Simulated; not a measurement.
# Ca5S5, r2SCAN: a self-consistent calculation at fixed positions

Program: an electronic-structure code (development build), plane waves with its own PAW datasets. The cell is a slab in vacuum. It was generated, and needn't be a real material.

## Input

Lengths are in Å, energies in eV and positions fractional. Keys for the starting density, mixing and convergence are left out.

```yaml
crystal:
  lattice:
    - [3.93759, 0.0, 0.0]
    - [2.055336, 3.545597, 0.0]
    - [0.0, 0.0, 26.285432]
  atoms:
    - { symbol: Ca, position: [0.132841, 0.036463, 0.02923] }
    - { symbol: Ca, position: [0.529197, 0.315183, 0.156739] }
    - { symbol: Ca, position: [0.753301, 0.74606, 0.279397] }
    - { symbol: Ca, position: [0.183111, 0.088481, 0.40654] }
    - { symbol: Ca, position: [0.66732, 0.319529, 0.533851] }
    - { symbol: S, position: [0.790862, 0.793957, 0.101966] }
    - { symbol: S, position: [0.187663, 0.022817, 0.223332] }
    - { symbol: S, position: [0.467703, 0.423458, 0.340214] }
    - { symbol: S, position: [0.86153, 0.673794, 0.463797] }
    - { symbol: S, position: [0.166943, 0.115373, 0.583831] }
kpoints:
  mp_grid: { grid: [5, 5, 1], shift: [0.5, 0.5, 0.0] }
magnetization:
  spin_polarized: false
scf:
  occupations: { method: gaussian, width: 0.0419 }
  lower_state_search: "off"
hamiltonian:
  pseudopotentials: { kind: paw }
  xc: r2scan
basis:
  ecutwfc: 500
```

## Result

- Free energy: -13653.9315 eV per cell, -1365.3932 eV per atom (its zero depends on the PAW datasets)
- Energy extrapolated to zero smearing: -13653.9236 eV per cell
- Valence electrons: 80
- k-points at the start of the run: 13
- Spin: not polarised

Electrons near each atom are the smooth valence density's integral over a sphere (radii in Å: Ca 1.40, S 1.32). The spheres may overlap, only waves up to 11 Å⁻¹ are summed, and the values aren't ionic charges.

| Atom | Electrons |
|---|---|
| Ca 1 | 8.30 |
| Ca 2 | 8.59 |
| Ca 3 | 8.58 |
| Ca 4 | 8.48 |
| Ca 5 | 8.79 |
| S 6 | 5.46 |
| S 7 | 5.47 |
| S 8 | 5.41 |
| S 9 | 5.41 |
| S 10 | 5.31 |

Long-wave Fourier components of the smooth valence density, as its integral over the cell times exp(-iG·r), in electrons:

| h k l | d, Å | Re | Im |
|---|---|---|---|
| 0 0 1 | 26.285 | -13.0 | -35.9 |
| 0 0 2 | 13.143 | 10.3 | -8.63 |
| 0 0 3 | 8.762 | -5.33 | -1.22 |
| 0 0 4 | 6.571 | 3.12 | -9.55 |
| 0 0 5 | 5.257 | 3.33 | 1.60 |
| 0 0 6 | 4.381 | -2.59 | -4.67 |
| 0 0 7 | 3.755 | 12.9 | 0.74 |
| 0 1 0 | 3.546 | 8.34 | -7.96 |
| 0 1 1 | 3.514 | 7.59 | 2.89 |
| 0 1 -1 | 3.514 | 2.66 | 7.26 |
| 1 1 0 | 3.478 | 2.21 | -7.78 |
| 1 1 1 | 3.448 | 1.88 | 7.63 |
| 1 1 -1 | 3.448 | -0.33 | 0.43 |
| 0 1 2 | 3.423 | -1.69 | -9.21 |

This state isn't known to be the ground state.
